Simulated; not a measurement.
# Cl16Pa4, a composed functional: a self-consistent calculation at fixed positions

Program: an electronic-structure code (development build), plane waves with its own PAW datasets. The cell is strained, with displaced atoms. It was generated, and needn't be a real material.

## Input

Lengths are in Å, energies in eV and positions fractional. Keys for the starting density, mixing and convergence are left out.

```yaml
crystal:
  lattice:
    - [-0.027848, 8.52876, 7.636168]
    - [4.260948, -4.263977, 3.802041]
    - [4.279232, 4.259195, -3.82787]
  atoms:
    - { symbol: Cl, position: [0.182182, 0.637535, 0.405767] }
    - { symbol: Cl, position: [0.68096, 0.127849, 0.887922] }
    - { symbol: Cl, position: [0.398266, 0.342505, 0.052124] }
    - { symbol: Cl, position: [0.910858, 0.831701, 0.546183] }
    - { symbol: Cl, position: [0.377914, 0.430064, 0.564727] }
    - { symbol: Cl, position: [0.883162, 0.924653, 0.062352] }
    - { symbol: Cl, position: [0.399761, 0.960644, 0.688995] }
    - { symbol: Cl, position: [0.910418, 0.459683, 0.186945] }
    - { symbol: Cl, position: [0.329268, 0.847577, 0.107864] }
    - { symbol: Cl, position: [0.819465, 0.380646, 0.633316] }
    - { symbol: Cl, position: [0.113071, 0.550778, 0.839233] }
    - { symbol: Cl, position: [0.587872, 0.067365, 0.344501] }
    - { symbol: Cl, position: [0.135204, 0.062659, 0.911638] }
    - { symbol: Cl, position: [0.632251, 0.578381, 0.417164] }
    - { symbol: Cl, position: [0.104091, 0.161662, 0.448134] }
    - { symbol: Cl, position: [0.60103, 0.655622, 0.957826] }
    - { symbol: Pa, position: [0.040955, 0.780367, 0.179465] }
    - { symbol: Pa, position: [0.572285, 0.331389, 0.68219] }
    - { symbol: Pa, position: [0.435668, 0.671635, 0.301867] }
    - { symbol: Pa, position: [0.944824, 0.205059, 0.805388] }
kpoints:
  mp_grid: { grid: [2, 3, 3], shift: [0.5, 0.5, 0.5] }
magnetization:
  spin_polarized: false
scf:
  occupations: { method: fermi_dirac }
  lower_state_search: "off"
hamiltonian:
  pseudopotentials: { kind: paw }
  xc: { exchange: r2scan, correlation: pbe }
basis:
  ecutwfc: 500
```

## Result

- Free energy: -72001.3095 eV per cell, -3600.0655 eV per atom (its zero depends on the PAW datasets)
- Energy extrapolated to zero smearing: -72000.9447 eV per cell
- Valence electrons: 164
- k-points at the start of the run: 9
- Spin: not polarised

Electrons near each atom are the smooth valence density's integral over a sphere (radii in Å: Cl 1.28, Pa 1.40). The spheres may overlap, only waves up to 11 Å⁻¹ are summed, and the values aren't ionic charges.

| Atom | Electrons |
|---|---|
| Cl 1 | 6.25 |
| Cl 2 | 6.25 |
| Cl 3 | 6.29 |
| Cl 4 | 6.27 |
| Cl 5 | 6.29 |
| Cl 6 | 6.34 |
| Cl 7 | 6.21 |
| Cl 8 | 6.30 |
| Cl 9 | 6.29 |
| Cl 10 | 6.33 |
| Cl 11 | 6.28 |
| Cl 12 | 6.28 |
| Cl 13 | 6.24 |
| Cl 14 | 6.29 |
| Cl 15 | 6.23 |
| Cl 16 | 6.30 |
| Pa 17 | 9.58 |
| Pa 18 | 9.54 |
| Pa 19 | 9.54 |
| Pa 20 | 9.51 |

Long-wave Fourier components of the smooth valence density, as its integral over the cell times exp(-iG·r), in electrons:

| h k l | d, Å | Re | Im |
|---|---|---|---|
| 1 0 0 | 11.378 | 0.50 | -0.44 |
| 0 0 1 | 6.841 | 0.39 | 1.14 |
| 0 1 0 | 6.816 | -6.09 | 1.59 |
| 1 -1 0 | 6.037 | -0.89 | -2.28 |
| 1 0 1 | 6.030 | 0.04 | 0.57 |
| 1 0 -1 | 5.708 | 20.8 | -1.43 |
| 2 0 0 | 5.689 | 27.3 | 0.65 |
| 0 1 -1 | 5.685 | -21.8 | -0.57 |
| 1 1 0 | 5.674 | 25.0 | 1.11 |
| 1 -1 1 | 5.325 | -0.28 | 0.50 |
| 1 1 -1 | 4.875 | -4.80 | -1.82 |
| 2 -1 0 | 4.527 | 2.56 | -0.73 |
| 2 0 1 | 4.514 | 3.72 | -2.26 |
| 0 1 1 | 4.270 | 38.8 | 4.87 |

This state isn't known to be the ground state.
